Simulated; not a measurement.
# Sb4Au8, a composed functional: a self-consistent calculation at fixed positions

Program: an electronic-structure code (development build), plane waves with its own PAW datasets. The cell is a known structure type with other elements put in, at an estimated volume. It was generated, and needn't be a real material.

## Input

Lengths are in Å, energies in eV and positions fractional. Keys for the starting density, mixing and convergence are left out.

```yaml
crystal:
  lattice:
    - [0.0, 5.503006, 0.0]
    - [6.861117, -2.751503, 0.0]
    - [1.540437, 0.0, -5.930812]
  atoms:
    - { symbol: Sb, position: [0.5, 0.5, 0.0] }
    - { symbol: Sb, position: [0.0, 0.5, 0.5] }
    - { symbol: Sb, position: [0.2865, 0.0, 0.75] }
    - { symbol: Sb, position: [0.7135, 0.0, 0.25] }
    - { symbol: Au, position: [0.2424, 0.3816, 0.3251] }
    - { symbol: Au, position: [0.8608, 0.6184, 0.1749] }
    - { symbol: Au, position: [0.7576, 0.6184, 0.6749] }
    - { symbol: Au, position: [0.1392, 0.3816, 0.8251] }
    - { symbol: Au, position: [0.5078, 0.1892, 0.0363] }
    - { symbol: Au, position: [0.3186, 0.8108, 0.4637] }
    - { symbol: Au, position: [0.4922, 0.8108, 0.9637] }
    - { symbol: Au, position: [0.6814, 0.1892, 0.5363] }
kpoints:
  mp_grid: { grid: [4, 3, 3], shift: [0.0, 0.0, 0.0] }
magnetization:
  spin_polarized: false
scf:
  occupations: { method: fermi_dirac, width: 0.0419 }
  lower_state_search: "off"
hamiltonian:
  pseudopotentials: { kind: paw }
  xc: { exchange: r2scan, correlation: pbe }
basis:
  ecutwfc: 500
```

## Result

- Free energy: -131264.2035 eV per cell, -10938.6836 eV per atom (its zero depends on the PAW datasets)
- Energy extrapolated to zero smearing: -131264.1898 eV per cell
- Valence electrons: 212
- k-points at the start of the run: 19
- Spin: not polarised

Electrons near each atom are the smooth valence density's integral over a sphere (radii in Å: Sb 1.40, Au 1.40). The spheres may overlap, only waves up to 11 Å⁻¹ are summed, and the values aren't ionic charges.

| Atom | Electrons |
|---|---|
| Sb 1 | 15.15 |
| Sb 2 | 15.15 |
| Sb 3 | 13.83 |
| Sb 4 | 13.83 |
| Au 5 | 18.46 |
| Au 6 | 18.46 |
| Au 7 | 18.46 |
| Au 8 | 18.46 |
| Au 9 | 18.53 |
| Au 10 | 18.53 |
| Au 11 | 18.53 |
| Au 12 | 18.53 |

Long-wave Fourier components of the smooth valence density, as its integral over the cell times exp(-iG·r), in electrons:

| h k l | d, Å | Re | Im |
|---|---|---|---|
| 0 1 0 | 6.641 | -24.7 | 0.00 |
| 1 0 0 | 5.084 | -28.5 | 0.00 |
| 1 -1 0 | 5.084 | -28.5 | 0.00 |
| 1 0 1 | 4.058 | -20.5 | 0.00 |
| 1 -1 -1 | 4.058 | 20.5 | 0.00 |
| 1 -1 1 | 3.688 | 37.8 | 0.00 |
| 1 0 -1 | 3.688 | -37.8 | 0.00 |
| 1 1 0 | 3.450 | -39.4 | 0.00 |
| 1 -2 0 | 3.450 | -39.4 | 0.00 |
| 0 2 0 | 3.320 | 6.10 | 0.00 |
| 1 1 1 | 3.273 | 23.5 | 0.00 |
| 1 -2 -1 | 3.273 | -23.5 | 0.00 |
| 0 1 2 | 3.003 | 6.87 | 0.00 |
| 0 0 2 | 2.965 | 14.2 | 0.00 |

This state isn't known to be the ground state.
